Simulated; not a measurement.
# NiAs, PBEsol +U: a self-consistent calculation at fixed positions

Program: an electronic-structure code (development build), plane waves with its own PAW datasets. The cell is a known structure type with other elements put in, at an estimated volume. It was generated, and needn't be a real material.

## Input

Lengths are in Å, energies in eV and positions fractional. Keys for the starting density, mixing and convergence are left out.

```yaml
crystal:
  lattice:
    - [0.0, 2.56234439, 2.56234439]
    - [2.56234439, 0.0, 2.56234439]
    - [2.56234439, 2.56234439, 0.0]
  atoms:
    - { symbol: Ni, position: [0.0, 0.0, 0.0], spin: 3.0 }
    - { symbol: As, position: [0.5, 0.5, 0.5] }
kpoints:
  mp_grid: { grid: [6, 6, 6], shift: [0.0, 0.0, 0.0] }
magnetization:
  spin_polarized: true
scf:
  occupations: { method: gaussian, width: 0.0802 }
hamiltonian:
  pseudopotentials: { kind: paw }
  xc: pbesol
  hubbard:
    projectors: all-electron-ortho-atomic
    sites: [{ species: Ni, l: d, u_eff: 2.25 }]
basis:
  ecutwfc: 420
```

## Result

- Free energy: -10616.7242 eV per cell, -5308.3621 eV per atom (its zero depends on the PAW datasets)
- Energy extrapolated to zero smearing: -10616.7213 eV per cell
- Valence electrons: 33
- k-points at the start of the run: 16
- Spin: collinear
- Total spin moment of the cell: about 0.2 μB

Electrons near each atom are the smooth valence density's integral over a sphere (radii in Å: Ni 1.38, As 1.40). The spheres may overlap, only waves up to 11 Å⁻¹ are summed, and the values aren't ionic charges. The spin moments are the program's own, from other spheres that don't overlap.

| Atom | Electrons | Spin moment, μB |
|---|---|---|
| Ni 1 | 17.55 | 0.15 |
| As 2 | 13.99 | 0.01 |

Eigenvalues of the Hubbard occupation matrices (spin up; spin down):

- Ni 1 3d: 0.81 0.81 0.96 0.96 0.96; 0.75 0.75 0.96 0.96 0.96

Long-wave Fourier components of the smooth valence density, as the integral over the cell of the density times exp(-iG·r), in electrons:

| h k l | d, Å | Re | Im |
|---|---|---|---|
| 0 0 1 | 2.959 | 3.63 | 0.00 |
| 0 1 0 | 2.959 | 3.63 | 0.00 |
| 1 0 0 | 2.959 | 3.63 | 0.00 |
| 1 1 1 | 2.959 | 3.63 | 0.00 |
| 0 1 1 | 2.562 | 21.4 | 0.00 |
| 1 0 1 | 2.562 | 21.4 | 0.00 |
| 1 1 0 | 2.562 | 21.4 | 0.00 |
| 0 1 -1 | 1.812 | 16.1 | 0.00 |
| 1 0 -1 | 1.812 | 16.1 | 0.00 |
| 1 1 2 | 1.812 | 16.1 | 0.00 |
| 1 2 1 | 1.812 | 16.1 | 0.00 |
| 1 -1 0 | 1.812 | 16.1 | 0.00 |
| 2 1 1 | 1.812 | 16.1 | 0.00 |
| 0 1 2 | 1.545 | 2.83 | 0.00 |

This state isn't known to be the ground state.
